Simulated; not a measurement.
# Si2, r2SCAN: a self-consistent calculation at fixed positions

Program: an electronic-structure code (development build), plane waves with its own PAW datasets. The cell is a crystal's, with a point defect. It was generated, and needn't be a real material.

## Input

Lengths are in Å, energies in eV and positions fractional. Keys for the starting density, mixing and convergence are left out.

```yaml
crystal:
  lattice:
    - [-0.073262, 3.232507, -0.010332]
    - [3.103338, -0.073262, 0.009828]
    - [1.502983, 1.592296, -4.048626]
  atoms:
    - { symbol: Si, position: [0.311068, 0.334862, 0.360767] }
    - { symbol: Si, position: [0.673247, 0.628194, 0.699949] }
kpoints:
  mp_grid: { grid: [6, 6, 5], shift: [0.0, 0.0, 0.0] }
magnetization:
  spin_polarized: false
scf:
  occupations: { method: cold, width: 0.1312 }
  lower_state_search: "off"
hamiltonian:
  pseudopotentials: { kind: paw }
  xc: r2scan
basis:
  ecutwfc: 500
```

## Result

- Free energy: -1276.4607 eV per cell, -638.2304 eV per atom (its zero depends on the PAW datasets)
- Energy extrapolated to zero smearing: -1276.4602 eV per cell
- Valence electrons: 8
- k-points at the start of the run: 92
- Spin: not polarised

Electrons near each atom are the smooth valence density's integral over a sphere (radii in Å: Si 1.40). The spheres may overlap, only waves up to 11 Å⁻¹ are summed, and the values aren't ionic charges.

| Atom | Electrons |
|---|---|
| Si 1 | 3.12 |
| Si 2 | 3.12 |

Long-wave Fourier components of the smooth valence density, as its integral over the cell times exp(-iG·r), in electrons:

| h k l | d, Å | Re | Im |
|---|---|---|---|
| 0 0 1 | 4.048 | -1.88 | 0.36 |
| 1 0 1 | 3.006 | -1.17 | 0.17 |
| 1 0 0 | 2.994 | -0.80 | -0.04 |
| 0 1 0 | 2.901 | -1.07 | -0.12 |
| 0 1 1 | 2.890 | -0.68 | 0.05 |
| 1 -1 0 | 2.290 | 0.56 | -0.04 |
| 1 1 1 | 2.187 | 0.37 | -0.01 |
| 1 0 2 | 2.077 | 0.11 | -0.04 |
| 1 0 -1 | 2.065 | 0.05 | 0.01 |
| 0 1 -1 | 2.042 | 0.06 | 0.02 |
| 0 0 2 | 2.024 | 0.18 | -0.07 |
| 1 -1 -1 | 1.986 | 0.07 | 0.01 |
| 1 1 0 | 1.924 | 0.12 | 0.02 |
| 1 1 2 | 1.924 | 0.12 | -0.03 |

This state isn't known to be the ground state.
